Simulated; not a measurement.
# Ge, a composed functional: a self-consistent calculation at fixed positions

Program: an electronic-structure code (development build), plane waves with its own PAW datasets. The system is an isolated atom, molecule or cluster in a periodic box.

## Input

Lengths are in Å, energies in eV and positions fractional. Keys for the starting density, mixing and convergence are left out.

```yaml
crystal:
  lattice:
    - [9.881308, 0.0, 0.0]
    - [0.0, 8.408409, 0.0]
    - [0.0, 0.0, 10.59754]
  atoms:
    - { symbol: Ge, position: [0.998196, 0.028453, 0.834637] }
kpoints:
  mp_grid: { grid: [1, 1, 1], shift: [0.0, 0.0, 0.0] }
magnetization:
  spin_polarized: false
scf:
  occupations: { method: cold, width: 0.1513 }
  lower_state_search: "off"
hamiltonian:
  pseudopotentials: { kind: paw }
  xc: { exchange: { rpw86: 0.71, rpbe: 0.29 }, correlation: lda }
basis:
  ecutwfc: 420
```

## Result

- Free energy: -4351.5885 eV per cell, -4351.5885 eV per atom (its zero depends on the PAW datasets)
- Energy extrapolated to zero smearing: -4351.5378 eV per cell
- Valence electrons: 14
- k-points at the start of the run: 1
- Spin: not polarised

Electrons near each atom are the smooth valence density's integral over a sphere (radii in Å: Ge 1.40). The spheres may overlap, only waves up to 11 Å⁻¹ are summed, and the values aren't ionic charges.

| Atom | Electrons |
|---|---|
| Ge 1 | 12.32 |

Long-wave Fourier components of the smooth valence density, as its integral over the cell times exp(-iG·r), in electrons:

| h k l | d, Å | Re | Im |
|---|---|---|---|
| 0 0 1 | 10.598 | 6.80 | 11.6 |
| 1 0 0 | 9.881 | 13.3 | 0.15 |
| 0 1 0 | 8.408 | 12.9 | -2.33 |
| 1 0 1 | 7.227 | 6.38 | 11.1 |
| 1 0 -1 | 7.227 | 6.63 | -11.0 |
| 0 1 1 | 6.587 | 8.23 | 9.57 |
| 0 1 -1 | 6.587 | 4.36 | -11.8 |
| 1 1 0 | 6.404 | 12.4 | -2.09 |
| 1 -1 0 | 6.404 | 12.3 | 2.37 |
| 1 1 1 | 5.481 | 7.80 | 9.28 |
| 1 1 -1 | 5.481 | 4.32 | -11.3 |
| 1 -1 1 | 5.481 | 4.06 | 11.4 |
| 1 -1 -1 | 5.481 | 8.01 | -9.10 |
| 0 0 2 | 5.299 | -5.83 | 10.5 |

This state isn't known to be the ground state.
